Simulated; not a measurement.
# ITmO4Bi2Si2LuPt2, r2SCAN: a self-consistent calculation at fixed positions

Program: an electronic-structure code (development build), plane waves with its own PAW datasets. The cell is a stack of two films. It was generated, and needn't be a real material.

## Input

Lengths are in Å, energies in eV and positions fractional. Keys for the starting density, mixing and convergence are left out.

```yaml
crystal:
  lattice:
    - [4.091433, -0.009535, -0.009224]
    - [0.009535, -4.052892, 0.019762]
    - [-0.034421, -0.073743, 15.301848]
  atoms:
    - { symbol: I, position: [0.091246, 0.38245, 0.078054] }
    - { symbol: Tm, position: [0.08105, 0.376489, 0.372125] }
    - { symbol: O, position: [0.107384, 0.844867, 0.285565] }
    - { symbol: O, position: [0.630702, 0.365931, 0.292157] }
    - { symbol: O, position: [0.128771, 0.847977, 0.455114] }
    - { symbol: O, position: [0.637743, 0.379721, 0.457306] }
    - { symbol: Bi, position: [0.62175, 0.878347, 0.217734] }
    - { symbol: Bi, position: [0.626242, 0.866023, 0.541024] }
    - { symbol: Si, position: [0.474039, 0.557487, 0.835865] }
    - { symbol: Si, position: [0.479093, 0.514188, 0.656268] }
    - { symbol: Lu, position: [0.994581, 0.033744, 0.750934] }
    - { symbol: Pt, position: [0.489734, 0.02084, 0.923404] }
    - { symbol: Pt, position: [0.017638, 0.533926, 0.917289] }
kpoints:
  mp_grid: { grid: [5, 5, 2], shift: [0.0, 0.5, 0.0] }
magnetization:
  spin_polarized: false
scf:
  occupations: { method: cold, width: 0.1144 }
  lower_state_search: standard
hamiltonian:
  pseudopotentials: { kind: paw }
  xc: r2scan
basis:
  ecutwfc: 500
```

## Result

- Free energy: -88644.5600 eV per cell, -6818.8123 eV per atom (its zero depends on the PAW datasets)
- Energy extrapolated to zero smearing: -88644.5599 eV per cell
- Valence electrons: 163
- k-points at the start of the run: 26
- Spin: not polarised

Electrons near each atom are the smooth valence density's integral over a sphere (radii in Å: I 1.40, Tm 1.40, O 0.95, Bi 1.40, Si 1.40, Lu 1.40, Pt 1.40). The spheres may overlap, only waves up to 11 Å⁻¹ are summed, and the values aren't ionic charges.

| Atom | Electrons |
|---|---|
| I 1 | 15.17 |
| Tm 2 | 20.82 |
| O 3 | 5.66 |
| O 4 | 5.67 |
| O 5 | 5.58 |
| O 6 | 5.61 |
| Bi 7 | 12.62 |
| Bi 8 | 12.76 |
| Si 9 | 3.87 |
| Si 10 | 3.35 |
| Lu 11 | 22.66 |
| Pt 12 | 17.00 |
| Pt 13 | 17.21 |

Long-wave Fourier components of the smooth valence density, as its integral over the cell times exp(-iG·r), in electrons:

| h k l | d, Å | Re | Im |
|---|---|---|---|
| 0 0 1 | 15.301 | 4.41 | -1.51 |
| 0 0 2 | 7.651 | -1.24 | 36.2 |
| 0 0 3 | 5.100 | 2.60 | -0.25 |
| 1 0 0 | 4.091 | 28.5 | -2.99 |
| 0 1 0 | 4.053 | 6.13 | -7.64 |
| 1 0 -1 | 3.957 | 6.47 | -12.9 |
| 1 0 1 | 3.948 | 0.21 | -2.64 |
| 0 1 1 | 3.927 | -6.93 | 20.8 |
| 0 1 -1 | 3.908 | 2.43 | -28.1 |
| 0 0 4 | 3.825 | 5.59 | 9.94 |
| 1 0 -2 | 3.615 | -23.7 | -18.9 |
| 1 0 2 | 3.601 | -2.84 | 8.84 |
| 0 1 2 | 3.596 | -11.5 | -11.2 |
| 0 1 -2 | 3.567 | -31.4 | 11.7 |

This state isn't known to be the ground state.
